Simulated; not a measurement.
# Sr4Sb3YPt, r2SCAN: a self-consistent calculation at fixed positions

Program: an electronic-structure code (development build), plane waves with its own PAW datasets. The cell is a stack of two films. It was generated, and needn't be a real material.

## Input

Lengths are in Å, energies in eV and positions fractional. Keys for the starting density, mixing and convergence are left out.

```yaml
crystal:
  lattice:
    - [4.842911, 0.02225, 0.029188]
    - [0.02225, 4.794535, 0.027055]
    - [0.079156, 0.073372, 13.212137]
  atoms:
    - { symbol: Sr, position: [0.327946, 0.035349, 0.366002] }
    - { symbol: Sr, position: [0.831342, 0.522102, 0.365604] }
    - { symbol: Sr, position: [0.323712, 0.525885, 0.611349] }
    - { symbol: Sr, position: [0.345193, 0.506258, 0.118134] }
    - { symbol: Sb, position: [0.81126, 0.064292, 0.160774] }
    - { symbol: Sb, position: [0.819631, 0.026357, 0.563422] }
    - { symbol: "Y", position: [0.746162, 0.720027, 0.924152] }
    - { symbol: Sb, position: [0.249147, 0.200924, 0.914579] }
    - { symbol: Pt, position: [0.739891, 0.207224, 0.803066] }
kpoints:
  mp_grid: { grid: [4, 4, 2], shift: [0.0, 0.5, 0.5] }
magnetization:
  spin_polarized: false
scf:
  occupations: { method: cold, width: 0.0237 }
  lower_state_search: "off"
hamiltonian:
  pseudopotentials: { kind: paw }
  xc: r2scan
basis:
  ecutwfc: 500
```

## Result

- Free energy: -50121.0613 eV per cell, -5569.0068 eV per atom (its zero depends on the PAW datasets)
- Energy extrapolated to zero smearing: -50121.0613 eV per cell
- Valence electrons: 114
- k-points at the start of the run: 16
- Spin: not polarised

Electrons near each atom are the smooth valence density's integral over a sphere (radii in Å: Sr 1.40, Sb 1.40, Y 1.40, Pt 1.40). The spheres may overlap, only waves up to 11 Å⁻¹ are summed, and the values aren't ionic charges.

| Atom | Electrons |
|---|---|
| Sr 1 | 8.07 |
| Sr 2 | 8.07 |
| Sr 3 | 7.95 |
| Sr 4 | 8.07 |
| Sb 5 | 13.17 |
| Sb 6 | 13.15 |
| Y 7 | 8.73 |
| Sb 8 | 13.12 |
| Pt 9 | 16.91 |

Long-wave Fourier components of the smooth valence density, as its integral over the cell times exp(-iG·r), in electrons:

| h k l | d, Å | Re | Im |
|---|---|---|---|
| 0 0 1 | 13.211 | 8.96 | 7.64 |
| 0 0 2 | 6.605 | 2.55 | 7.55 |
| 1 0 0 | 4.843 | 1.60 | 20.5 |
| 0 1 0 | 4.794 | 15.2 | -24.0 |
| 1 0 1 | 4.564 | -9.18 | -4.29 |
| 1 0 -1 | 4.529 | 2.76 | -0.01 |
| 0 1 1 | 4.523 | 9.75 | -7.97 |
| 0 1 -1 | 4.491 | -13.0 | -9.21 |
| 0 0 3 | 4.404 | -17.2 | 13.5 |
| 1 0 2 | 3.928 | 3.10 | -12.1 |
| 0 1 2 | 3.901 | 7.88 | 8.73 |
| 1 0 -2 | 3.883 | -0.55 | -8.99 |
| 0 1 -2 | 3.860 | -8.38 | 10.8 |
| 1 1 0 | 3.423 | 8.66 | 15.3 |

This state isn't known to be the ground state.
